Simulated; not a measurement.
# IrCs2F6, PBE +U: a self-consistent calculation at fixed positions

Program: an electronic-structure code (development build), plane waves with its own PAW datasets. The cell matches entry 2216660 of the Crystallography Open Database, at 1.029 times its volume per atom.

## Input

Lengths are in Å, energies in eV and positions fractional. Keys for the starting density, mixing and convergence are left out.

```yaml
crystal:
  lattice:
    - [6.30118367, 0.0, 0.0]
    - [-3.15059183, 5.45698799, 0.0]
    - [0.0, 0.0, 5.05580627]
  atoms:
    - { symbol: Ir, position: [0.0, 0.0, 0.5] }
    - { symbol: Cs, position: [0.6667, 0.3333, 0.19957] }
    - { symbol: Cs, position: [0.3333, 0.6667, 0.80043] }
    - { symbol: F, position: [0.1497, 0.2995, 0.2862] }
    - { symbol: F, position: [0.7005, 0.8502, 0.2862] }
    - { symbol: F, position: [0.1498, 0.8503, 0.2862] }
    - { symbol: F, position: [0.2995, 0.1497, 0.7138] }
    - { symbol: F, position: [0.8502, 0.7005, 0.7138] }
    - { symbol: F, position: [0.8503, 0.1498, 0.7138] }
kpoints:
  mp_grid: { grid: [4, 4, 4], shift: [0.0, 0.0, 0.0] }
magnetization:
  spin_polarized: true
scf:
  occupations: { method: fermi_dirac }
hamiltonian:
  pseudopotentials: { kind: paw }
  xc: pbe
  hubbard:
    projectors: all-electron-ortho-atomic
    sites: [{ species: Ir, l: d, u: 4.35, j: 0.75 }]
basis:
  ecutwfc: 420
```

## Result

- Free energy: -28128.1905 eV per cell, -3125.3545 eV per atom (its zero depends on the PAW datasets)
- Energy extrapolated to zero smearing: -28128.1904 eV per cell
- Valence electrons: 77
- k-points at the start of the run: 24
- Spin: collinear
- Total spin moment of the cell: about 1.0 μB

Electrons near each atom are the smooth valence density's integral over a sphere (radii in Å: Ir 1.40, Cs 1.40, F 0.96). The spheres may overlap, only waves up to 11 Å⁻¹ are summed, and the values aren't ionic charges. The spin moments are the program's own, from other spheres that don't overlap.

| Atom | Electrons | Spin moment, μB |
|---|---|---|
| Ir 1 | 16.36 | 0.53 |
| Cs 2 | 6.70 | 0.00 |
| Cs 3 | 6.70 | 0.00 |
| F 4 | 6.71 | 0.03 |
| F 5 | 6.71 | 0.03 |
| F 6 | 6.71 | 0.03 |
| F 7 | 6.71 | 0.03 |
| F 8 | 6.71 | 0.03 |
| F 9 | 6.71 | 0.03 |

Eigenvalues of the Hubbard occupation matrices (spin up; spin down):

- Ir 1 5d: 0.38 0.38 0.99 0.99 0.99; 0.25 0.37 0.37 0.99 0.99

Long-wave Fourier components of the smooth valence density, as its integral over the cell times exp(-iG·r), in electrons:

| h k l | d, Å | Re | Im |
|---|---|---|---|
| 0 1 0 | 5.457 | 19.2 | 0.00 |
| 1 0 0 | 5.457 | 19.2 | 0.00 |
| 1 -1 0 | 5.457 | 19.2 | 0.00 |
| 0 0 1 | 5.056 | -18.6 | 0.00 |
| 0 1 1 | 3.709 | -14.3 | 0.00 |
| 0 1 -1 | 3.709 | -15.8 | 0.00 |
| 1 0 1 | 3.709 | -15.8 | 0.00 |
| 1 0 -1 | 3.709 | -14.3 | 0.00 |
| 1 -1 1 | 3.709 | -14.3 | 0.00 |
| 1 -1 -1 | 3.709 | -15.8 | 0.00 |
| 1 1 0 | 3.151 | 6.51 | -0.01 |
| 1 -2 0 | 3.151 | 6.51 | -0.01 |
| 2 -1 0 | 3.151 | 6.51 | 0.01 |
| 0 2 0 | 2.728 | -8.43 | 0.00 |

This state isn't known to be the ground state.
